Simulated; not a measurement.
# SBeO4, a composed functional: a self-consistent calculation at fixed positions

Program: an electronic-structure code (development build), plane waves with its own PAW datasets. The cell is strained, with displaced atoms. It was generated, and needn't be a real material.

## Input

Lengths are in Å, energies in eV and positions fractional. Keys for the starting density, mixing and convergence are left out.

```yaml
crystal:
  lattice:
    - [0.185567, 4.346265, -0.048305]
    - [4.483112, 0.185567, -0.102764]
    - [2.413301, 2.303032, -3.497868]
  atoms:
    - { symbol: S, position: [0.988323, 0.02087, 0.001718] }
    - { symbol: Be, position: [0.741336, 0.267408, 0.506008] }
    - { symbol: O, position: [0.383975, 0.996925, 0.738565] }
    - { symbol: O, position: [0.990207, 0.110415, 0.275784] }
    - { symbol: O, position: [0.925319, 0.25926, 0.71581] }
    - { symbol: O, position: [0.731927, 0.656394, 0.261313] }
kpoints:
  mp_grid: { grid: [5, 5, 5], shift: [0.5, 0.0, 0.0] }
magnetization:
  spin_polarized: false
scf:
  occupations: { method: fermi_dirac }
  lower_state_search: "off"
hamiltonian:
  pseudopotentials: { kind: paw }
  xc:
    exchange: { pbe: { weight: 1.0, kappa: 1.075, mu: 0.2795 } }
    correlation: pbe
basis:
  ecutwfc: 420
```

## Result

- Free energy: -3302.5391 eV per cell, -550.4232 eV per atom (its zero depends on the PAW datasets)
- Energy extrapolated to zero smearing: -3302.5391 eV per cell
- Valence electrons: 32
- k-points at the start of the run: 63
- Spin: not polarised

Electrons near each atom are the smooth valence density's integral over a sphere (radii in Å: S 1.32, Be 1.31, O 0.95). The spheres may overlap, only waves up to 11 Å⁻¹ are summed, and the values aren't ionic charges.

| Atom | Electrons |
|---|---|
| S 1 | 9.80 |
| Be 2 | 5.97 |
| O 3 | 5.95 |
| O 4 | 5.90 |
| O 5 | 6.20 |
| O 6 | 6.06 |

Long-wave Fourier components of the smooth valence density, as the integral over the cell of the density times exp(-iG·r), in electrons:

| h k l | d, Å | Re | Im |
|---|---|---|---|
| 0 1 1 | 3.819 | 8.25 | 5.38 |
| 1 0 1 | 3.693 | 7.91 | -4.95 |
| 0 1 0 | 3.666 | 8.60 | -4.97 |
| 1 0 0 | 3.630 | 7.89 | 5.06 |
| 0 0 1 | 3.419 | -0.43 | -0.03 |
| 1 1 1 | 3.249 | 3.04 | -0.09 |
| 1 -1 0 | 2.989 | 3.25 | 2.31 |
| 1 1 2 | 2.412 | 2.23 | 10.6 |
| 1 1 0 | 2.302 | 0.36 | -10.4 |
| 1 -1 -1 | 2.269 | 1.26 | 9.84 |
| 0 2 1 | 2.234 | -5.30 | 1.13 |
| 1 -1 1 | 2.232 | 1.29 | -10.5 |
| 2 0 1 | 2.167 | -5.88 | 1.73 |
| 0 1 2 | 2.068 | -3.82 | 2.14 |

This state isn't known to be the ground state.
